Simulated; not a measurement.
# B2Ir3Ce, r2SCAN: a self-consistent calculation at fixed positions

Program: an electronic-structure code (development build), plane waves with its own PAW datasets. The cell is a known structure type with other elements put in, then strained and with its atoms displaced. It was generated, and needn't be a real material.

## Input

Lengths are in Å, energies in eV and positions fractional. Keys for the starting density, mixing and convergence are left out.

```yaml
crystal:
  lattice:
    - [2.723388, 4.667731, -0.046724]
    - [-3.055198, 4.859301, -0.034638]
    - [-0.006781, -0.026353, 3.14114]
  atoms:
    - { symbol: B, position: [0.353683, 0.314512, 0.057141] }
    - { symbol: B, position: [0.696015, 0.640367, 0.032235] }
    - { symbol: Ir, position: [0.503035, 0.493274, 0.452165] }
    - { symbol: Ir, position: [0.513218, 0.973461, 0.510703] }
    - { symbol: Ir, position: [0.962429, 0.492637, 0.499737] }
    - { symbol: Ce, position: [0.000546, 0.025809, 0.96027] }
kpoints:
  mp_grid: { grid: [4, 4, 6], shift: [0.0, 0.5, 0.0] }
magnetization:
  spin_polarized: false
scf:
  occupations: { method: fermi_dirac }
  lower_state_search: standard
hamiltonian:
  pseudopotentials: { kind: paw }
  xc: r2scan
basis:
  ecutwfc: 500
```

## Result

- Free energy: -42751.6450 eV per cell, -7125.2742 eV per atom (its zero depends on the PAW datasets)
- Energy extrapolated to zero smearing: -42751.5601 eV per cell
- Valence electrons: 69
- k-points at the start of the run: 48
- Spin: not polarised

Electrons near each atom are the smooth valence density's integral over a sphere (radii in Å: B 1.15, Ir 1.40, Ce 1.40). The spheres may overlap, only waves up to 11 Å⁻¹ are summed, and the values aren't ionic charges.

| Atom | Electrons |
|---|---|
| B 1 | 2.97 |
| B 2 | 3.43 |
| Ir 3 | 16.39 |
| Ir 4 | 16.12 |
| Ir 5 | 16.48 |
| Ce 6 | 9.39 |

Long-wave Fourier components of the smooth valence density, as its integral over the cell times exp(-iG·r), in electrons:

| h k l | d, Å | Re | Im |
|---|---|---|---|
| 0 1 0 | 5.088 | -8.29 | -0.60 |
| 1 0 0 | 4.790 | -8.05 | 4.91 |
| 1 1 0 | 4.755 | -7.39 | -5.91 |
| 0 0 1 | 3.141 | -23.2 | -2.11 |
| 1 -1 0 | 2.884 | -2.77 | -0.15 |
| 1 2 0 | 2.861 | -3.49 | -1.00 |
| 2 1 0 | 2.702 | -2.06 | -5.57 |
| 0 1 -1 | 2.678 | 11.1 | -5.85 |
| 0 1 1 | 2.667 | 10.5 | 3.13 |
| 1 0 -1 | 2.642 | 11.0 | -5.94 |
| 1 1 -1 | 2.642 | 10.6 | 4.34 |
| 1 0 1 | 2.611 | 10.6 | 0.49 |
| 1 1 1 | 2.600 | 11.1 | 0.35 |
| 0 2 0 | 2.544 | 26.5 | 2.82 |

This state isn't known to be the ground state.
